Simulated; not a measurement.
# FeKS2O8, r2SCAN: a self-consistent calculation at fixed positions

Program: an electronic-structure code (development build), plane waves with its own PAW datasets. The cell matches entry 9000254 of the Crystallography Open Database, at 0.990 times its volume per atom.

## Input

Lengths are in Å, energies in eV and positions fractional. Keys for the starting density, mixing and convergence are left out.

```yaml
crystal:
  lattice:
    - [4.06203198, 2.56767061, 0.0]
    - [4.06203198, -2.56767061, 0.0]
    - [0.67052428, 0.0, -7.82131502]
  atoms:
    - { symbol: Fe, position: [0.0, 0.0, 0.0] }
    - { symbol: K, position: [0.0, 0.0, 0.5] }
    - { symbol: S, position: [0.3701, 0.3701, 0.798] }
    - { symbol: S, position: [0.6299, 0.6299, 0.202] }
    - { symbol: O, position: [0.2371, 0.2371, 0.9374] }
    - { symbol: O, position: [0.7629, 0.7629, 0.0626] }
    - { symbol: O, position: [0.3128, 0.3128, 0.6298] }
    - { symbol: O, position: [0.6872, 0.6872, 0.3702] }
    - { symbol: O, position: [0.7066, 0.2416, 0.8193] }
    - { symbol: O, position: [0.7584, 0.2934, 0.1807] }
    - { symbol: O, position: [0.2934, 0.7584, 0.1807] }
    - { symbol: O, position: [0.2416, 0.7066, 0.8193] }
kpoints:
  mp_grid: { grid: [4, 4, 3], shift: [0.5, 0.5, 0.5] }
magnetization:
  spin_polarized: false
scf:
  occupations: { method: fermi_dirac }
  lower_state_search: "off"
hamiltonian:
  pseudopotentials: { kind: paw }
  xc: r2scan
basis:
  ecutwfc: 500
```

## Result

- Free energy: -12386.1441 eV per cell, -1032.1787 eV per atom (its zero depends on the PAW datasets)
- Energy extrapolated to zero smearing: -12386.0488 eV per cell
- Valence electrons: 85
- k-points at the start of the run: 16
- Spin: not polarised

Electrons near each atom are the smooth valence density's integral over a sphere (radii in Å: Fe 1.40, K 1.40, S 1.32, O 0.95). The spheres may overlap, only waves up to 11 Å⁻¹ are summed, and the values aren't ionic charges.

| Atom | Electrons |
|---|---|
| Fe 1 | 16.04 |
| K 2 | 7.81 |
| S 3 | 10.36 |
| S 4 | 10.36 |
| O 5 | 6.00 |
| O 6 | 6.00 |
| O 7 | 5.99 |
| O 8 | 5.99 |
| O 9 | 5.98 |
| O 10 | 5.98 |
| O 11 | 5.98 |
| O 12 | 5.98 |

Long-wave Fourier components of the smooth valence density, as its integral over the cell times exp(-iG·r), in electrons:

| h k l | d, Å | Re | Im |
|---|---|---|---|
| 0 0 1 | 7.821 | 22.4 | 0.00 |
| 0 1 0 | 4.336 | 9.27 | 0.00 |
| 1 0 0 | 4.336 | 9.27 | 0.00 |
| 1 1 0 | 4.047 | 20.7 | 0.00 |
| 0 0 2 | 3.911 | 6.97 | 0.00 |
| 0 1 1 | 3.868 | 23.2 | 0.00 |
| 1 0 1 | 3.868 | 23.2 | 0.00 |
| 1 1 1 | 3.727 | -6.06 | 0.00 |
| 0 1 -1 | 3.721 | -7.39 | 0.00 |
| 1 0 -1 | 3.721 | -7.39 | 0.00 |
| 1 1 -1 | 3.475 | 25.1 | 0.00 |
| 0 1 2 | 2.973 | 20.5 | 0.00 |
| 1 0 2 | 2.973 | 20.5 | 0.00 |
| 1 1 2 | 2.941 | 0.28 | 0.00 |

This state isn't known to be the ground state.
